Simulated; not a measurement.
# Ca3V2O8, a composed functional +U: a self-consistent calculation at fixed positions

Program: an electronic-structure code (development build), plane waves with its own PAW datasets. The cell is strained, with displaced atoms. It was generated, and needn't be a real material.

## Input

Lengths are in Å, energies in eV and positions fractional. Keys for the starting density, mixing and convergence are left out.

```yaml
crystal:
  lattice:
    - [4.81781785, 2.70275321, 0.0413018]
    - [4.83792057, -2.73854045, 0.00596384]
    - [3.16866181, -0.05285958, -6.18773062]
  atoms:
    - { symbol: Ca, position: [0.0003154, 0.9952474, 0.00556038], spin: 0.0 }
    - { symbol: Ca, position: [0.79802042, 0.79626953, 0.60151208], spin: 0.0 }
    - { symbol: Ca, position: [0.20108344, 0.19300441, 0.40096935], spin: 0.0 }
    - { symbol: V, position: [0.59782519, 0.59381843, 0.22001531], spin: 2.0 }
    - { symbol: V, position: [0.40573235, 0.40697524, 0.78149018], spin: 2.0 }
    - { symbol: O, position: [0.7341805, 0.73054994, 0.2905688], spin: 0.0 }
    - { symbol: O, position: [0.27011844, 0.2644341, 0.71241337], spin: 0.0 }
    - { symbol: O, position: [0.67505685, 0.66902529, 0.95790281], spin: 0.0 }
    - { symbol: O, position: [0.33549035, 0.32532307, 0.0400907], spin: 0.0 }
    - { symbol: O, position: [0.78315027, 0.25911973, 0.6877696], spin: 0.0 }
    - { symbol: O, position: [0.75004764, 0.21643369, 0.30286061], spin: 0.0 }
    - { symbol: O, position: [0.20855611, 0.75262429, 0.30768592], spin: 0.0 }
    - { symbol: O, position: [0.25058524, 0.77528634, 0.69654546], spin: 0.0 }
kpoints:
  mp_grid: { grid: [4, 4, 3], shift: [0.0, 0.5, 0.0] }
magnetization:
  spin_polarized: true
scf:
  occupations: { method: methfessel_paxton, width: 0.2078 }
hamiltonian:
  pseudopotentials: { kind: paw }
  xc: { exchange: slater, correlation: lda }
  hubbard:
    projectors: all-electron-ortho-atomic
    sites: [{ species: V, l: d, u_eff: 2.03 }]
basis:
  ecutwfc: 420
```

## Result

- Free energy: -15492.9684 eV per cell, -1191.7668 eV per atom (its zero depends on the PAW datasets)
- Energy extrapolated to zero smearing: -15492.9684 eV per cell
- Valence electrons: 104
- k-points at the start of the run: 24
- Spin: collinear, with every site's spin moment under 0.01 μB

Electrons near each atom are the smooth valence density's integral over a sphere (radii in Å: Ca 1.40, V 1.40, O 0.95). The spheres may overlap, only waves up to 11 Å⁻¹ are summed, and the values aren't ionic charges.

| Atom | Electrons |
|---|---|
| Ca 1 | 8.47 |
| Ca 2 | 8.52 |
| Ca 3 | 8.51 |
| V 4 | 15.32 |
| V 5 | 15.64 |
| O 6 | 5.82 |
| O 7 | 5.79 |
| O 8 | 5.76 |
| O 9 | 5.79 |
| O 10 | 5.69 |
| O 11 | 5.70 |
| O 12 | 5.67 |
| O 13 | 5.73 |

Long-wave Fourier components of the smooth valence density, as its integral over the cell times exp(-iG·r), in electrons:

| h k l | d, Å | Re | Im |
|---|---|---|---|
| 0 0 1 | 6.203 | -0.48 | -0.16 |
| 1 1 1 | 4.658 | -11.4 | 0.36 |
| 0 1 0 | 4.602 | -9.44 | 0.35 |
| 1 0 0 | 4.599 | -8.97 | 0.42 |
| 1 1 0 | 4.308 | 7.73 | -0.11 |
| 0 1 1 | 4.243 | 5.86 | -1.02 |
| 1 0 1 | 4.183 | 6.21 | -0.80 |
| 1 0 -1 | 3.345 | -15.1 | 0.58 |
| 1 1 2 | 3.328 | -10.5 | -0.43 |
| 0 1 -1 | 3.317 | -14.3 | 0.93 |
| 0 0 2 | 3.101 | -20.3 | -0.30 |
| 1 1 -1 | 2.966 | 20.2 | 0.93 |
| 0 1 2 | 2.938 | 19.6 | -0.24 |
| 1 0 2 | 2.899 | 20.1 | -0.35 |

This state isn't known to be the ground state.
